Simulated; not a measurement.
# YGa4Ti, PBE: a self-consistent calculation at fixed positions

Program: an electronic-structure code (development build), plane waves with its own PAW datasets. The cell is a crystal's, with a point defect. It was generated, and needn't be a real material.

## Input

Lengths are in Å, energies in eV and positions fractional. Keys for the starting density, mixing and convergence are left out.

```yaml
crystal:
  lattice:
    - [-3.196065, 2.984171, 2.834672]
    - [3.16924, -2.996074, 2.81641]
    - [3.673618, 3.473627, -2.849241]
  atoms:
    - { symbol: "Y", position: [0.040957, 0.029356, 0.090231] }
    - { symbol: Ga, position: [0.325285, 0.29685, 0.639766] }
    - { symbol: Ga, position: [0.321481, 0.702834, 0.972506] }
    - { symbol: Ga, position: [0.664053, 0.674806, 0.377342] }
    - { symbol: Ga, position: [0.651363, 0.277818, 0.020283] }
    - { symbol: Ti, position: [0.308364, 0.763492, 0.549673] }
kpoints:
  mp_grid: { grid: [4, 4, 4], shift: [0.5, 0.5, 0.5] }
magnetization:
  spin_polarized: false
scf:
  occupations: { method: fermi_dirac }
  lower_state_search: "off"
hamiltonian:
  pseudopotentials: { kind: paw }
  xc: pbe
basis:
  ecutwfc: 420
```

## Result

- Free energy: -21481.2109 eV per cell, -3580.2018 eV per atom (its zero depends on the PAW datasets)
- Energy extrapolated to zero smearing: -21481.1563 eV per cell
- Valence electrons: 75
- k-points at the start of the run: 32
- Spin: not polarised

Electrons near each atom are the smooth valence density's integral over a sphere (radii in Å: Y 1.40, Ga 1.40, Ti 1.40). The spheres may overlap, only waves up to 11 Å⁻¹ are summed, and the values aren't ionic charges.

| Atom | Electrons |
|---|---|
| Y 1 | 8.94 |
| Ga 2 | 12.26 |
| Ga 3 | 12.24 |
| Ga 4 | 12.14 |
| Ga 5 | 12.24 |
| Ti 6 | 10.89 |

Long-wave Fourier components of the smooth valence density, as its integral over the cell times exp(-iG·r), in electrons:

| h k l | d, Å | Re | Im |
|---|---|---|---|
| 0 0 1 | 5.033 | 4.37 | 0.02 |
| 1 0 -1 | 4.363 | -12.7 | 10.0 |
| 1 -1 0 | 4.359 | 4.29 | 0.50 |
| 0 1 0 | 4.324 | -4.96 | 6.74 |
| 0 1 -1 | 4.246 | -1.97 | -7.48 |
| 1 0 0 | 4.231 | -17.4 | -11.6 |
| 1 -1 -1 | 3.394 | -13.4 | 3.11 |
| 1 -1 1 | 3.204 | -15.5 | -7.28 |
| 1 1 -1 | 2.825 | 30.9 | 6.63 |
| 1 0 -2 | 2.793 | 7.58 | -1.17 |
| 0 1 1 | 2.769 | 10.5 | -9.39 |
| 0 1 -2 | 2.708 | 16.4 | 12.5 |
| 1 0 1 | 2.691 | 17.4 | 0.77 |
| 2 -1 -1 | 2.541 | 15.1 | -3.41 |

This state isn't known to be the ground state.
